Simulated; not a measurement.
# C5O2NH9, r2SCAN: a self-consistent calculation at fixed positions

Program: an electronic-structure code (development build), plane waves with its own PAW datasets. The system is an isolated atom, molecule or cluster in a periodic box.

## Input

Lengths are in Å, energies in eV and positions fractional. Keys for the starting density, mixing and convergence are left out.

```yaml
crystal:
  lattice:
    - [16.243619, 0.0, 0.0]
    - [0.0, 16.698542, 0.0]
    - [0.0, 0.0, 15.271318]
  atoms:
    - { symbol: C, position: [0.389198395, 0.401908222, 0.493175927] }
    - { symbol: O, position: [0.422815686, 0.413866819, 0.58284391] }
    - { symbol: C, position: [0.49801681, 0.452923167, 0.585230717] }
    - { symbol: C, position: [0.537997567, 0.459486736, 0.485736755] }
    - { symbol: C, position: [0.558750976, 0.540379792, 0.448913549] }
    - { symbol: O, position: [0.570617591, 0.547442506, 0.374167922] }
    - { symbol: C, position: [0.466309413, 0.414974735, 0.43463362] }
    - { symbol: "N", position: [0.585008918, 0.605569463, 0.519442077] }
    - { symbol: H, position: [0.382712918, 0.342187794, 0.488273822] }
    - { symbol: H, position: [0.351771193, 0.444670305, 0.481626912] }
    - { symbol: H, position: [0.480869181, 0.522950345, 0.588838246] }
    - { symbol: H, position: [0.540682888, 0.443496157, 0.625832078] }
    - { symbol: H, position: [0.58943366, 0.42046786, 0.49713962] }
    - { symbol: H, position: [0.49209071, 0.36375452, 0.409422636] }
    - { symbol: H, position: [0.44808777, 0.455179137, 0.379648205] }
    - { symbol: H, position: [0.648228807, 0.616196496, 0.488418508] }
    - { symbol: H, position: [0.56014107, 0.657812206, 0.501873274] }
kpoints:
  mp_grid: { grid: [1, 1, 1], shift: [0.0, 0.0, 0.0] }
magnetization:
  spin_polarized: false
scf:
  occupations: { method: fermi_dirac }
  lower_state_search: "off"
hamiltonian:
  pseudopotentials: { kind: paw }
  xc: r2scan
basis:
  ecutwfc: 500
```

## Result

- Free energy: -2919.6437 eV per cell, -171.7437 eV per atom (its zero depends on the PAW datasets)
- Energy extrapolated to zero smearing: -2919.6437 eV per cell
- Valence electrons: 46
- k-points at the start of the run: 1
- Spin: not polarised

Electrons near each atom are the smooth valence density's integral over a sphere (radii in Å: C 1.06, O 0.95, N 1.02, H 0.66). The spheres may overlap, only waves up to 11 Å⁻¹ are summed, and the values aren't ionic charges.

| Atom | Electrons |
|---|---|
| C 1 | 4.85 |
| O 2 | 5.97 |
| C 3 | 4.80 |
| C 4 | 4.55 |
| C 5 | 5.27 |
| O 6 | 6.06 |
| C 7 | 4.63 |
| N 8 | 5.24 |
| H 9 | 1.00 |
| H 10 | 1.08 |
| H 11 | 0.79 |
| H 12 | 1.09 |
| H 13 | 0.90 |
| H 14 | 0.97 |
| H 15 | 0.86 |
| H 16 | 0.77 |
| H 17 | 1.00 |

Long-wave Fourier components of the smooth valence density, as its integral over the cell times exp(-iG·r), in electrons:

| h k l | d, Å | Re | Im |
|---|---|---|---|
| 0 1 0 | 16.698 | -39.7 | -5.05 |
| 1 0 0 | 16.244 | -40.6 | 1.22 |
| 0 0 1 | 15.271 | -40.5 | -2.14 |
| 1 1 0 | 11.643 | 28.2 | 3.14 |
| 1 -1 0 | 11.643 | 42.4 | -5.94 |
| 0 1 1 | 11.269 | 36.6 | 6.65 |
| 0 1 -1 | 11.269 | 32.9 | 2.48 |
| 1 0 1 | 11.126 | 38.2 | 1.07 |
| 1 0 -1 | 11.126 | 32.9 | -2.70 |
| 1 1 1 | 9.259 | -28.4 | -4.78 |
| 1 1 -1 | 9.259 | -20.2 | -1.40 |
| 1 -1 1 | 9.259 | -38.1 | 3.11 |
| 1 -1 -1 | 9.259 | -36.3 | 6.99 |
| 0 2 0 | 8.349 | 24.2 | 8.31 |

This state isn't known to be the ground state.
